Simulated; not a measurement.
# NaBiCs2Cl6, a composed functional: a self-consistent calculation at fixed positions

Program: an electronic-structure code (development build), plane waves with its own PAW datasets. The cell is strained, with displaced atoms. It was generated, and needn't be a real material.

## Input

Lengths are in Å, energies in eV and positions fractional. Keys for the starting density, mixing and convergence are left out.

```yaml
crystal:
  lattice:
    - [0.126299, 5.447283, 5.354148]
    - [5.55881, -0.041277, 5.521724]
    - [5.450078, 5.506127, 0.067455]
  atoms:
    - { symbol: Na, position: [0.973944, 0.027239, 0.996463] }
    - { symbol: Bi, position: [0.509716, 0.462966, 0.550566] }
    - { symbol: Cs, position: [0.28833, 0.235208, 0.228896] }
    - { symbol: Cs, position: [0.784746, 0.779285, 0.654994] }
    - { symbol: Cl, position: [0.754143, 0.225129, 0.285449] }
    - { symbol: Cl, position: [0.242591, 0.751738, 0.241468] }
    - { symbol: Cl, position: [0.287592, 0.71951, 0.775507] }
    - { symbol: Cl, position: [0.662469, 0.247181, 0.795543] }
    - { symbol: Cl, position: [0.299944, 0.264593, 0.753402] }
    - { symbol: Cl, position: [0.7344, 0.775555, 0.208337] }
kpoints:
  mp_grid: { grid: [2, 2, 2], shift: [0, 0, 0] }
magnetization:
  spin_polarized: false
scf:
  occupations: { method: fermi_dirac }
hamiltonian:
  pseudopotentials: { kind: paw }
  xc:
    exchange: pbe
    correlation: pbe
    exx: { coeff: 0.203, omega: 0.141 }
basis:
  ecutwfc: 420
```

## Result

The hybrid ran on the mesh above. Its free energy and density were then corrected to a 3×3×3 mesh, by adding the change that a PBE run showed between the two meshes.

- Free energy: -31729.4435 eV per cell, -3172.9444 eV per atom (its zero depends on the PAW datasets)
- Valence electrons: 84
- k-points at the start of the run: 8
- Spin: not polarised

Electrons near each atom are the smooth valence density's integral over a sphere (radii in Å: Na 1.40, Bi 1.40, Cs 1.40, Cl 1.28). The spheres may overlap, only waves up to 11 Å⁻¹ are summed, and the values aren't ionic charges.

| Atom | Electrons |
|---|---|
| Na 1 | 8.24 |
| Bi 2 | 13.01 |
| Cs 3 | 6.69 |
| Cs 4 | 6.69 |
| Cl 5 | 6.26 |
| Cl 6 | 6.22 |
| Cl 7 | 6.24 |
| Cl 8 | 6.45 |
| Cl 9 | 6.44 |
| Cl 10 | 6.23 |

Long-wave Fourier components of the smooth valence density, as the integral over the cell of the density times exp(-iG·r), in electrons:

| h k l | d, Å | Re | Im |
|---|---|---|---|
| 0 1 0 | 6.412 | -1.89 | -3.93 |
| 1 1 1 | 6.348 | -7.03 | 2.10 |
| 0 0 1 | 6.242 | -3.13 | 2.49 |
| 1 0 0 | 6.152 | -11.1 | 1.65 |
| 1 0 1 | 5.497 | 17.4 | -10.2 |
| 0 1 1 | 5.437 | 19.1 | -7.13 |
| 1 1 0 | 5.400 | 18.8 | 11.7 |
| 1 2 1 | 3.917 | 16.9 | 3.83 |
| 0 1 -1 | 3.888 | 13.6 | 4.99 |
| 1 1 2 | 3.873 | 13.7 | 2.22 |
| 1 -1 0 | 3.858 | 16.3 | -1.69 |
| 2 1 1 | 3.817 | 18.4 | -6.78 |
| 1 0 -1 | 3.751 | 13.0 | 3.66 |
| 1 -1 1 | 3.333 | -0.38 | 7.73 |

This state isn't known to be the ground state.
